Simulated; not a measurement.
# Bi2O9SrTa2, RPBE: a self-consistent calculation at fixed positions

Program: an electronic-structure code (development build), plane waves with its own PAW datasets. The cell is strained, with displaced atoms. It was generated, and needn't be a real material.

## Input

Lengths are in Å, energies in eV and positions fractional. Keys for the starting density, mixing and convergence are left out.

```yaml
crystal:
  lattice:
    - [-2.20087932, 2.06400858, 12.62150975]
    - [1.70217784, -1.79632674, 12.50180617]
    - [2.20675719, 1.80220461, -12.57969976]
  atoms:
    - { symbol: Bi, position: [0.18328203, 0.21416242, 0.99263322] }
    - { symbol: Bi, position: [0.78244769, 0.82784535, 0.00687665] }
    - { symbol: O, position: [0.5034281, 0.49415327, 0.99757864] }
    - { symbol: O, position: [0.32356774, 0.36223403, 0.98690782] }
    - { symbol: O, position: [0.65485122, 0.67984744, 0.03457819] }
    - { symbol: Sr, position: [0.01846608, 0.0190543, 0.03716504] }
    - { symbol: O, position: [0.75728366, 0.26727702, 0.51852147] }
    - { symbol: O, position: [0.25116297, 0.716461, 0.46403299] }
    - { symbol: O, position: [0.56245512, 0.07528264, 0.4918779] }
    - { symbol: O, position: [0.04595319, 0.61983667, 0.51293284] }
    - { symbol: O, position: [0.40975993, 0.94876875, 0.50284265] }
    - { symbol: O, position: [0.91032445, 0.43382352, 0.49904262] }
    - { symbol: Ta, position: [0.40781447, 0.41081862, 0.99266639] }
    - { symbol: Ta, position: [0.60171566, 0.59588676, 0.02949839] }
kpoints:
  mp_grid: { grid: [5, 5, 6], shift: [0.5, 0.0, 0.0] }
magnetization:
  spin_polarized: false
scf:
  occupations: { method: gaussian, width: 0.125 }
  lower_state_search: "off"
hamiltonian:
  pseudopotentials: { kind: paw }
  xc: rpbe
basis:
  ecutwfc: 420
```

## Result

- Free energy: -53393.3181 eV per cell, -3813.8084 eV per atom (its zero depends on the PAW datasets)
- Energy extrapolated to zero smearing: -53393.3155 eV per cell
- Valence electrons: 120
- k-points at the start of the run: 76
- Spin: not polarised

Electrons near each atom are the smooth valence density's integral over a sphere (radii in Å: Bi 1.40, O 0.95, Sr 1.40, Ta 1.40). The spheres may overlap, only waves up to 11 Å⁻¹ are summed, and the values aren't ionic charges.

| Atom | Electrons |
|---|---|
| Bi 1 | 12.62 |
| Bi 2 | 12.57 |
| O 3 | 5.75 |
| O 4 | 6.03 |
| O 5 | 5.93 |
| Sr 6 | 8.10 |
| O 7 | 5.68 |
| O 8 | 5.70 |
| O 9 | 5.84 |
| O 10 | 5.92 |
| O 11 | 5.83 |
| O 12 | 5.85 |
| Ta 13 | 13.01 |
| Ta 14 | 13.07 |

Long-wave Fourier components of the smooth valence density, as the integral over the cell of the density times exp(-iG·r), in electrons:

| h k l | d, Å | Re | Im |
|---|---|---|---|
| 1 1 -1 | 12.552 | 2.60 | 1.12 |
| 2 2 -2 | 6.276 | 5.19 | -1.63 |
| 3 3 -3 | 4.184 | -21.2 | -0.50 |
| 1 0 -1 | 3.884 | -13.9 | -1.16 |
| 0 1 0 | 3.837 | -12.2 | -0.12 |
| 1 0 0 | 3.833 | -11.5 | 0.62 |
| 0 1 -1 | 3.808 | -15.3 | -0.76 |
| 2 1 -2 | 3.595 | -6.57 | 0.89 |
| 2 1 -1 | 3.538 | -2.91 | -0.89 |
| 1 2 -1 | 3.487 | 0.52 | 0.06 |
| 1 2 -2 | 3.481 | -6.77 | 2.34 |
| 3 2 -3 | 3.144 | 29.8 | 3.15 |
| 4 4 -4 | 3.138 | -12.0 | -0.23 |
| 3 2 -2 | 3.095 | 27.6 | -0.15 |

This state isn't known to be the ground state.
